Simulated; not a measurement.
# BiInCs2Br6, a composed functional: a self-consistent calculation at fixed positions

Program: an electronic-structure code (development build), plane waves with its own PAW datasets. The cell is a known structure type with other elements put in, at an estimated volume. It was generated, and needn't be a real material.

## Input

Lengths are in Å, energies in eV and positions fractional. Keys for the starting density, mixing and convergence are left out.

```yaml
crystal:
  lattice:
    - [0.0, 5.621263, 5.621263]
    - [5.621263, 0.0, 5.621263]
    - [5.621263, 5.621263, 0.0]
  atoms:
    - { symbol: Bi, position: [0.0, 0.0, 0.0] }
    - { symbol: In, position: [0.5, 0.5, 0.5] }
    - { symbol: Cs, position: [0.25, 0.25, 0.25] }
    - { symbol: Cs, position: [0.75, 0.75, 0.75] }
    - { symbol: Br, position: [0.25055, 0.74945, 0.25055] }
    - { symbol: Br, position: [0.25055, 0.74945, 0.74945] }
    - { symbol: Br, position: [0.74945, 0.25055, 0.74945] }
    - { symbol: Br, position: [0.74945, 0.25055, 0.25055] }
    - { symbol: Br, position: [0.25055, 0.25055, 0.74945] }
    - { symbol: Br, position: [0.74945, 0.74945, 0.25055] }
kpoints:
  mp_grid: { grid: [3, 3, 3], shift: [0.0, 0.0, 0.0] }
magnetization:
  spin_polarized: false
scf:
  occupations: { method: fermi_dirac }
  lower_state_search: "off"
hamiltonian:
  pseudopotentials: { kind: paw }
  xc: { exchange: { pbe: 0.84, rpbe: 0.16 }, correlation: pbesol }
basis:
  ecutwfc: 420
```

## Result

- Free energy: -46146.3184 eV per cell, -4614.6318 eV per atom (its zero depends on the PAW datasets)
- Energy extrapolated to zero smearing: -46146.3084 eV per cell
- Valence electrons: 88
- k-points at the start of the run: 4
- Spin: not polarised

Electrons near each atom are the smooth valence density's integral over a sphere (radii in Å: Bi 1.40, In 1.40, Cs 1.40, Br 1.40). The spheres may overlap, only waves up to 11 Å⁻¹ are summed, and the values aren't ionic charges.

| Atom | Electrons |
|---|---|
| Bi 1 | 12.72 |
| In 2 | 11.45 |
| Cs 3 | 6.67 |
| Cs 4 | 6.67 |
| Br 5 | 6.11 |
| Br 6 | 6.11 |
| Br 7 | 6.11 |
| Br 8 | 6.11 |
| Br 9 | 6.11 |
| Br 10 | 6.11 |

Long-wave Fourier components of the smooth valence density, as its integral over the cell times exp(-iG·r), in electrons:

| h k l | d, Å | Re | Im |
|---|---|---|---|
| 0 0 1 | 6.491 | 1.26 | 0.00 |
| 0 1 0 | 6.491 | 1.26 | 0.00 |
| 1 0 0 | 6.491 | 1.26 | 0.00 |
| 1 1 1 | 6.491 | 1.26 | 0.00 |
| 0 1 1 | 5.621 | 21.2 | 0.00 |
| 1 0 1 | 5.621 | 21.2 | 0.00 |
| 1 1 0 | 5.621 | 21.2 | 0.00 |
| 0 1 -1 | 3.975 | 19.8 | 0.00 |
| 1 0 -1 | 3.975 | 19.8 | 0.00 |
| 1 1 2 | 3.975 | 19.8 | 0.00 |
| 1 2 1 | 3.975 | 19.8 | 0.00 |
| 1 -1 0 | 3.975 | 19.8 | 0.00 |
| 2 1 1 | 3.975 | 19.8 | 0.00 |
| 0 1 2 | 3.390 | 0.52 | 0.00 |

This state isn't known to be the ground state.
